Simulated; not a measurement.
# F6CuSn, r2SCAN: a self-consistent calculation at fixed positions

Program: an electronic-structure code (development build), plane waves with its own PAW datasets. The cell is strained, with displaced atoms. It was generated, and needn't be a real material.

## Input

Lengths are in Å, energies in eV and positions fractional. Keys for the starting density, mixing and convergence are left out.

```yaml
crystal:
  lattice:
    - [2.592101, 4.634088, -0.080281]
    - [-2.637583, 4.660347, -0.046549]
    - [-2.652713, 1.496443, 4.59297]
  atoms:
    - { symbol: F, position: [0.418579, 0.574336, 0.257909] }
    - { symbol: F, position: [0.038803, 0.198568, 0.242096] }
    - { symbol: F, position: [0.786574, 0.798883, 0.237888] }
    - { symbol: F, position: [0.586397, 0.446282, 0.730182] }
    - { symbol: F, position: [0.978361, 0.816005, 0.743387] }
    - { symbol: F, position: [0.178939, 0.235098, 0.726142] }
    - { symbol: Cu, position: [0.513974, 0.95242, 0.532091] }
    - { symbol: Sn, position: [0.960568, 0.051006, 0.98207] }
kpoints:
  mp_grid: { grid: [4, 5, 4], shift: [0.5, 0.0, 0.5] }
magnetization:
  spin_polarized: false
scf:
  occupations: { method: fermi_dirac, width: 0.0241 }
  lower_state_search: "off"
hamiltonian:
  pseudopotentials: { kind: paw }
  xc: r2scan
basis:
  ecutwfc: 500
```

## Result

- Free energy: -17526.2497 eV per cell, -2190.7812 eV per atom (its zero depends on the PAW datasets)
- Energy extrapolated to zero smearing: -17526.2279 eV per cell
- Valence electrons: 75
- k-points at the start of the run: 40
- Spin: not polarised

Electrons near each atom are the smooth valence density's integral over a sphere (radii in Å: F 0.96, Cu 1.40, Sn 1.40). The spheres may overlap, only waves up to 11 Å⁻¹ are summed, and the values aren't ionic charges.

| Atom | Electrons |
|---|---|
| F 1 | 6.65 |
| F 2 | 6.68 |
| F 3 | 6.67 |
| F 4 | 6.82 |
| F 5 | 6.64 |
| F 6 | 6.68 |
| Cu 7 | 17.64 |
| Sn 8 | 12.67 |

Long-wave Fourier components of the smooth valence density, as its integral over the cell times exp(-iG·r), in electrons:

| h k l | d, Å | Re | Im |
|---|---|---|---|
| 0 0 1 | 4.596 | -7.32 | 4.29 |
| 1 1 0 | 4.440 | -1.89 | -5.38 |
| 0 1 1 | 4.341 | 0.18 | -3.67 |
| 1 0 0 | 4.278 | -0.75 | 3.75 |
| 1 0 -1 | 3.835 | 22.5 | 2.42 |
| 0 1 0 | 3.817 | 19.4 | 1.94 |
| 1 1 1 | 3.803 | 20.0 | 1.86 |
| 1 1 -1 | 2.806 | 23.2 | 3.53 |
| 0 1 2 | 2.750 | 23.3 | -2.58 |
| 1 0 1 | 2.712 | 23.1 | 0.66 |
| 1 2 1 | 2.677 | 11.0 | 2.21 |
| 2 1 0 | 2.653 | 4.69 | 2.89 |
| 1 -1 -1 | 2.615 | 3.62 | 1.09 |
| 1 0 -2 | 2.383 | -10.1 | -2.90 |

This state isn't known to be the ground state.
